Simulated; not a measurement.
# Cd6Lu2ZnAl2Se4, a composed functional: a self-consistent calculation at fixed positions

Program: an electronic-structure code (development build), plane waves with its own PAW datasets. The cell is a stack of two films. It was generated, and needn't be a real material.

## Input

Lengths are in Å, energies in eV and positions fractional. Keys for the starting density, mixing and convergence are left out.

```yaml
crystal:
  lattice:
    - [6.75937, -0.019363, -0.024472]
    - [-2.36932, -5.638525, -0.018964]
    - [-0.038502, 0.051885, 10.427448]
  atoms:
    - { symbol: Cd, position: [0.112946, 0.28935, 0.374637] }
    - { symbol: Cd, position: [0.920623, 0.659785, 0.099752] }
    - { symbol: Cd, position: [0.34191, 0.113118, 0.136091] }
    - { symbol: Cd, position: [0.731434, 0.859021, 0.359235] }
    - { symbol: Lu, position: [0.632435, 0.321643, 0.346912] }
    - { symbol: Lu, position: [0.42345, 0.665973, 0.136592] }
    - { symbol: Cd, position: [0.167019, 0.775739, 0.389683] }
    - { symbol: Cd, position: [0.861499, 0.111506, 0.119133] }
    - { symbol: Zn, position: [0.895475, 0.61117, 0.832508] }
    - { symbol: Al, position: [0.281514, 0.30349, 0.713518] }
    - { symbol: Se, position: [0.394303, 0.586227, 0.54024] }
    - { symbol: Se, position: [0.005634, 0.873777, 0.670866] }
    - { symbol: Se, position: [0.661951, 0.193489, 0.791353] }
    - { symbol: Se, position: [0.233773, 0.545533, 0.90778] }
    - { symbol: Al, position: [0.660284, 0.962379, 0.626389] }
kpoints:
  mp_grid: { grid: [3, 3, 2], shift: [0.5, 0.5, 0.5] }
magnetization:
  spin_polarized: false
scf:
  occupations: { method: gaussian, width: 0.0898 }
  lower_state_search: "off"
hamiltonian:
  pseudopotentials: { kind: paw }
  xc: { exchange: b88, correlation: lyp }
basis:
  ecutwfc: 420
```

## Result

- Free energy: -105465.5282 eV per cell, -7031.0352 eV per atom (its zero depends on the PAW datasets)
- Energy extrapolated to zero smearing: -105465.5079 eV per cell
- Valence electrons: 252
- k-points at the start of the run: 9
- Spin: not polarised

Electrons near each atom are the smooth valence density's integral over a sphere (radii in Å: Cd 1.40, Lu 1.40, Zn 1.40, Al 1.40, Se 1.40). The spheres may overlap, only waves up to 11 Å⁻¹ are summed, and the values aren't ionic charges.

| Atom | Electrons |
|---|---|
| Cd 1 | 18.80 |
| Cd 2 | 18.73 |
| Cd 3 | 18.80 |
| Cd 4 | 18.89 |
| Lu 5 | 22.75 |
| Lu 6 | 22.82 |
| Cd 7 | 18.73 |
| Cd 8 | 18.73 |
| Zn 9 | 11.33 |
| Al 10 | 1.86 |
| Se 11 | 15.17 |
| Se 12 | 15.11 |
| Se 13 | 15.13 |
| Se 14 | 15.08 |
| Al 15 | 2.17 |

Long-wave Fourier components of the smooth valence density, as its integral over the cell times exp(-iG·r), in electrons:

| h k l | d, Å | Re | Im |
|---|---|---|---|
| 0 0 1 | 10.427 | 1.68 | -62.4 |
| 1 0 0 | 6.239 | 7.23 | -1.06 |
| 0 1 0 | 5.645 | -11.2 | 18.8 |
| 1 0 -1 | 5.379 | 5.61 | -10.8 |
| 1 0 1 | 5.329 | 1.44 | 15.5 |
| 1 -1 0 | 5.329 | -5.32 | 5.96 |
| 0 0 2 | 5.213 | -15.4 | 7.29 |
| 0 1 -1 | 4.985 | -0.44 | 9.34 |
| 0 1 1 | 4.944 | -9.67 | -6.70 |
| 1 -1 1 | 4.745 | -3.98 | -9.86 |
| 1 -1 -1 | 4.744 | -25.6 | 7.46 |
| 1 0 -2 | 4.021 | 12.9 | -34.6 |
| 1 0 2 | 3.980 | -8.47 | -20.0 |
| 0 1 -2 | 3.849 | -40.5 | 42.5 |

This state isn't known to be the ground state.
